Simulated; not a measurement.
# AsICa2Ga2Dy2, LDA +U: a self-consistent calculation at fixed positions

Program: an electronic-structure code (development build), plane waves with its own PAW datasets. The cell is a stack of two films. It was generated, and needn't be a real material.

## Input

Lengths are in Å, energies in eV and positions fractional. Keys for the starting density, mixing and convergence are left out.

```yaml
crystal:
  lattice:
    - [4.305651, 0.000891, -0.021563]
    - [0.001719, 8.130538, -0.072964]
    - [-0.034793, -0.061042, 6.882308]
  atoms:
    - { symbol: As, position: [0.91529, 0.456932, 0.409415], spin: 0.0 }
    - { symbol: I, position: [0.342222, 0.970567, 0.411622], spin: 0.0 }
    - { symbol: Ca, position: [0.880429, 0.174173, 0.107943], spin: 0.0 }
    - { symbol: Ca, position: [0.388623, 0.591498, 0.1725], spin: 0.0 }
    - { symbol: Ga, position: [0.309063, 0.10151, 0.856537], spin: 0.0 }
    - { symbol: Ga, position: [0.821982, 0.954605, 0.664058], spin: 0.0 }
    - { symbol: Dy, position: [0.30344, 0.723925, 0.76157], spin: 5.0 }
    - { symbol: Dy, position: [0.79419, 0.323844, 0.729975], spin: 5.0 }
kpoints:
  mp_grid: { grid: [4, 3, 3], shift: [0.0, 0.0, 0.0] }
magnetization:
  spin_polarized: true
scf:
  occupations: { method: cold, width: 0.0273 }
hamiltonian:
  pseudopotentials: { kind: paw }
  xc: lda
  hubbard: { projectors: atomic, sites: [{ species: Dy, l: f, u_eff: 7.46 }] }
total_charge: 1
basis:
  ecutwfc: 420
```

## Result

- Free energy: -43877.1210 eV per cell, -5484.6401 eV per atom (its zero depends on the PAW datasets)
- Energy extrapolated to zero smearing: -43877.1210 eV per cell
- Valence electrons: 117
- k-points at the start of the run: 19
- Spin: collinear
- Total spin moment of the cell: about 10.6 μB

Electrons near each atom are the smooth valence density's integral over a sphere (radii in Å: As 1.40, I 1.40, Ca 1.40, Ga 1.40, Dy 1.40). The spheres may overlap, only waves up to 11 Å⁻¹ are summed, and the values aren't ionic charges. The spin moments are the program's own, from other spheres that don't overlap.

| Atom | Electrons | Spin moment, μB |
|---|---|---|
| As 1 | 14.09 | -0.03 |
| I 2 | 15.09 | -0.01 |
| Ca 3 | 8.50 | 0.00 |
| Ca 4 | 8.40 | 0.02 |
| Ga 5 | 12.09 | 0.01 |
| Ga 6 | 12.05 | -0.01 |
| Dy 7 | 17.59 | 5.11 |
| Dy 8 | 17.79 | 5.04 |

Long-wave Fourier components of the smooth valence density, as its integral over the cell times exp(-iG·r), in electrons:

| h k l | d, Å | Re | Im |
|---|---|---|---|
| 0 1 0 | 8.130 | 8.64 | -6.22 |
| 0 0 1 | 6.881 | -13.4 | 26.7 |
| 0 1 -1 | 5.299 | -0.33 | -15.2 |
| 0 1 1 | 5.207 | -0.58 | 4.10 |
| 1 0 0 | 4.306 | 3.37 | -4.25 |
| 0 2 0 | 4.065 | 9.49 | 1.63 |
| 1 1 0 | 3.805 | 17.8 | -28.4 |
| 1 -1 0 | 3.804 | -36.5 | 2.84 |
| 1 0 -1 | 3.667 | -3.11 | -7.86 |
| 1 0 1 | 3.634 | -10.5 | -8.51 |
| 0 2 -1 | 3.527 | -14.3 | -2.74 |
| 0 2 1 | 3.473 | -27.5 | -47.8 |
| 0 0 2 | 3.441 | -26.1 | 8.66 |
| 1 1 -1 | 3.355 | 14.1 | -8.40 |

This state isn't known to be the ground state. An open f shell has many self-consistent states, and a run often ends in a higher one.
